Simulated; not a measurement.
# NbCrF6, PBE +U: a self-consistent calculation at fixed positions

Program: an electronic-structure code (development build), plane waves with its own PAW datasets. The cell is strained, with displaced atoms. It was generated, and needn't be a real material.

## Input

Lengths are in Å, energies in eV and positions fractional. Keys for the starting density, mixing and convergence are left out.

```yaml
crystal:
  lattice:
    - [0.065404, 5.597698, -0.027028]
    - [5.648509, 0.065404, -0.061773]
    - [2.904081, 2.85217, -4.195329]
  atoms:
    - { symbol: Nb, position: [0.012042, 0.996346, 0.989585] }
    - { symbol: Cr, position: [0.498936, 0.500854, 0.003595] }
    - { symbol: F, position: [0.251986, 0.251302, 0.992888] }
    - { symbol: F, position: [0.251157, 0.757745, 0.00058] }
    - { symbol: F, position: [0.746936, 0.755047, 0.008369] }
    - { symbol: F, position: [0.758834, 0.243562, 0.009592] }
    - { symbol: F, position: [0.222083, 0.223188, 0.56868] }
    - { symbol: F, position: [0.774348, 0.793031, 0.426536] }
kpoints:
  mp_grid: { grid: [4, 4, 4], shift: [0.5, 0.0, 0.0] }
magnetization:
  spin_polarized: true
scf:
  occupations: { method: fermi_dirac }
hamiltonian:
  pseudopotentials: { kind: paw }
  xc: pbe
  hubbard:
    projectors: all-electron-ortho-atomic
    sites:
      - { species: Cr, l: d, u: 6.16, j: 0.57 }
      - { species: Nb, l: d, u: 2.17, j: 0.88 }
basis:
  ecutwfc: 420
```

## Result

- Free energy: -12781.7459 eV per cell, -1597.7182 eV per atom (its zero depends on the PAW datasets)
- Energy extrapolated to zero smearing: -12781.7449 eV per cell
- Valence electrons: 69
- k-points at the start of the run: 32
- Spin: collinear
- Total spin moment of the cell: about 3.0 μB

Electrons near each atom are the smooth valence density's integral over a sphere (radii in Å: Nb 1.40, Cr 1.40, F 0.96). The spheres may overlap, only waves up to 11 Å⁻¹ are summed, and the values aren't ionic charges. The spin moments are the program's own, from other spheres that don't overlap.

| Atom | Electrons | Spin moment, μB |
|---|---|---|
| Nb 1 | 12.83 | -0.35 |
| Cr 2 | 13.13 | 3.11 |
| F 3 | 6.77 | -0.02 |
| F 4 | 6.83 | -0.03 |
| F 5 | 6.78 | -0.03 |
| F 6 | 6.79 | -0.02 |
| F 7 | 6.85 | 0.02 |
| F 8 | 6.81 | 0.02 |

Long-wave Fourier components of the smooth valence density, as its integral over the cell times exp(-iG·r), in electrons:

| h k l | d, Å | Re | Im |
|---|---|---|---|
| 0 1 1 | 4.717 | 1.81 | 0.92 |
| 1 0 1 | 4.660 | 2.62 | 0.12 |
| 0 1 0 | 4.621 | 1.44 | 0.11 |
| 1 0 0 | 4.620 | 0.11 | -0.70 |
| 0 0 1 | 4.150 | 33.3 | -0.31 |
| 1 1 1 | 4.021 | 31.4 | -1.00 |
| 1 -1 0 | 3.930 | 31.1 | 0.70 |
| 1 1 2 | 2.921 | 6.16 | -0.61 |
| 1 -1 -1 | 2.866 | 5.42 | -0.96 |
| 1 1 0 | 2.856 | 5.46 | -0.13 |
| 1 -1 1 | 2.841 | 6.04 | -0.19 |
| 0 2 1 | 2.823 | 4.54 | 0.38 |
| 2 0 1 | 2.798 | 4.49 | 0.75 |
| 0 1 2 | 2.506 | -7.94 | 1.40 |

This state isn't known to be the ground state.
